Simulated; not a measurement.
# CuAg2Cl4, PBE: a self-consistent calculation at fixed positions

Program: an electronic-structure code (development build), plane waves with its own PAW datasets. The cell is a known structure type with other elements put in, at an estimated volume. It was generated, and needn't be a real material.

## Input

Lengths are in Å, energies in eV and positions fractional. Keys for the starting density, mixing and convergence are left out.

```yaml
crystal:
  lattice:
    - [5.562784, 0.0, 0.0]
    - [0.0, 5.562784, 0.0]
    - [0.0, 0.0, 5.562784]
  atoms:
    - { symbol: Cu, position: [0.0, 0.0, 0.0] }
    - { symbol: Ag, position: [0.0, 0.5, 0.5] }
    - { symbol: Ag, position: [0.5, 0.0, 0.5] }
    - { symbol: Cl, position: [0.27, 0.27, 0.225] }
    - { symbol: Cl, position: [0.27, 0.73, 0.775] }
    - { symbol: Cl, position: [0.73, 0.73, 0.225] }
    - { symbol: Cl, position: [0.73, 0.27, 0.775] }
kpoints:
  mp_grid: { grid: [3, 3, 3], shift: [0.5, 0.5, 0.5] }
magnetization:
  spin_polarized: false
scf:
  occupations: { method: fermi_dirac }
  lower_state_search: "off"
hamiltonian:
  pseudopotentials: { kind: paw }
  xc: pbe
basis:
  ecutwfc: 420
```

## Result

- Free energy: -26127.0481 eV per cell, -3732.4354 eV per atom (its zero depends on the PAW datasets)
- Energy extrapolated to zero smearing: -26126.9464 eV per cell
- Valence electrons: 85
- k-points at the start of the run: 6
- Spin: not polarised

Electrons near each atom are the smooth valence density's integral over a sphere (radii in Å: Cu 1.40, Ag 1.40, Cl 1.28). The spheres may overlap, only waves up to 11 Å⁻¹ are summed, and the values aren't ionic charges.

| Atom | Electrons |
|---|---|
| Cu 1 | 18.14 |
| Ag 2 | 17.99 |
| Ag 3 | 17.99 |
| Cl 4 | 6.21 |
| Cl 5 | 6.21 |
| Cl 6 | 6.21 |
| Cl 7 | 6.21 |

Long-wave Fourier components of the smooth valence density, as its integral over the cell times exp(-iG·r), in electrons:

| h k l | d, Å | Re | Im |
|---|---|---|---|
| 0 0 1 | 5.563 | -12.3 | 0.00 |
| 0 1 0 | 5.563 | 14.4 | 0.00 |
| 1 0 0 | 5.563 | 14.4 | 0.00 |
| 0 1 1 | 3.933 | 15.5 | 0.00 |
| 0 1 -1 | 3.933 | 15.5 | 0.00 |
| 1 0 1 | 3.933 | 15.5 | 0.00 |
| 1 0 -1 | 3.933 | 15.5 | 0.00 |
| 1 1 0 | 3.933 | -13.2 | 0.00 |
| 1 -1 0 | 3.933 | -13.2 | 0.00 |
| 1 1 1 | 3.212 | 41.4 | 14.9 |
| 1 1 -1 | 3.212 | 41.4 | -14.9 |
| 1 -1 1 | 3.212 | 41.4 | -14.9 |
| 1 -1 -1 | 3.212 | 41.4 | 14.9 |
| 0 0 2 | 2.781 | 26.1 | 0.00 |

This state isn't known to be the ground state.
